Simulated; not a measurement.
# La2O2S, r2SCAN: a self-consistent calculation at fixed positions

Program: an electronic-structure code (development build), plane waves with its own PAW datasets. The cell is a known structure type with other elements put in, at an estimated volume. It was generated, and needn't be a real material.

## Input

Lengths are in Å, energies in eV and positions fractional. Keys for the starting density, mixing and convergence are left out.

```yaml
crystal:
  lattice:
    - [1.999922, 3.463963, 0.0]
    - [-1.999922, 3.463963, 0.0]
    - [0.0, 0.0, 7.0012]
  atoms:
    - { symbol: La, position: [0.3333, 0.3334, 0.29] }
    - { symbol: La, position: [0.6667, 0.6666, 0.71] }
    - { symbol: O, position: [0.3333, 0.3334, 0.62] }
    - { symbol: O, position: [0.6667, 0.6666, 0.38] }
    - { symbol: S, position: [0.0, 0.0, 0.0] }
kpoints:
  mp_grid: { grid: [5, 5, 3], shift: [0.0, 0.0, 0.0] }
magnetization:
  spin_polarized: false
scf:
  occupations: { method: gaussian, width: 0.0112 }
  lower_state_search: "off"
hamiltonian:
  pseudopotentials: { kind: paw }
  xc: r2scan
basis:
  ecutwfc: 500
```

## Result

- Free energy: -14584.2877 eV per cell, -2916.8575 eV per atom (its zero depends on the PAW datasets)
- Energy extrapolated to zero smearing: -14584.2877 eV per cell
- Valence electrons: 40
- k-points at the start of the run: 24
- Spin: not polarised

Electrons near each atom are the smooth valence density's integral over a sphere (radii in Å: La 1.40, O 0.95, S 1.32). The spheres may overlap, only waves up to 11 Å⁻¹ are summed, and the values aren't ionic charges.

| Atom | Electrons |
|---|---|
| La 1 | 8.27 |
| La 2 | 8.27 |
| O 3 | 5.76 |
| O 4 | 5.76 |
| S 5 | 5.40 |

Long-wave Fourier components of the smooth valence density, as its integral over the cell times exp(-iG·r), in electrons:

| h k l | d, Å | Re | Im |
|---|---|---|---|
| 0 0 1 | 7.001 | -7.46 | 0.00 |
| 0 0 2 | 3.501 | -4.81 | 0.00 |
| 0 1 0 | 3.464 | -6.72 | 0.00 |
| 1 0 0 | 3.464 | -6.71 | 0.00 |
| 1 1 0 | 3.464 | -6.71 | 0.00 |
| 0 1 1 | 3.105 | 5.84 | 0.00 |
| 0 1 -1 | 3.105 | 9.03 | 0.00 |
| 1 0 1 | 3.105 | 5.84 | 0.00 |
| 1 0 -1 | 3.105 | 9.02 | 0.00 |
| 1 1 1 | 3.105 | 9.02 | 0.00 |
| 1 1 -1 | 3.105 | 5.84 | 0.00 |
| 0 1 2 | 2.462 | -0.66 | 0.00 |
| 0 1 -2 | 2.462 | 8.31 | 0.00 |
| 1 0 2 | 2.462 | -0.66 | 0.00 |

This state isn't known to be the ground state.
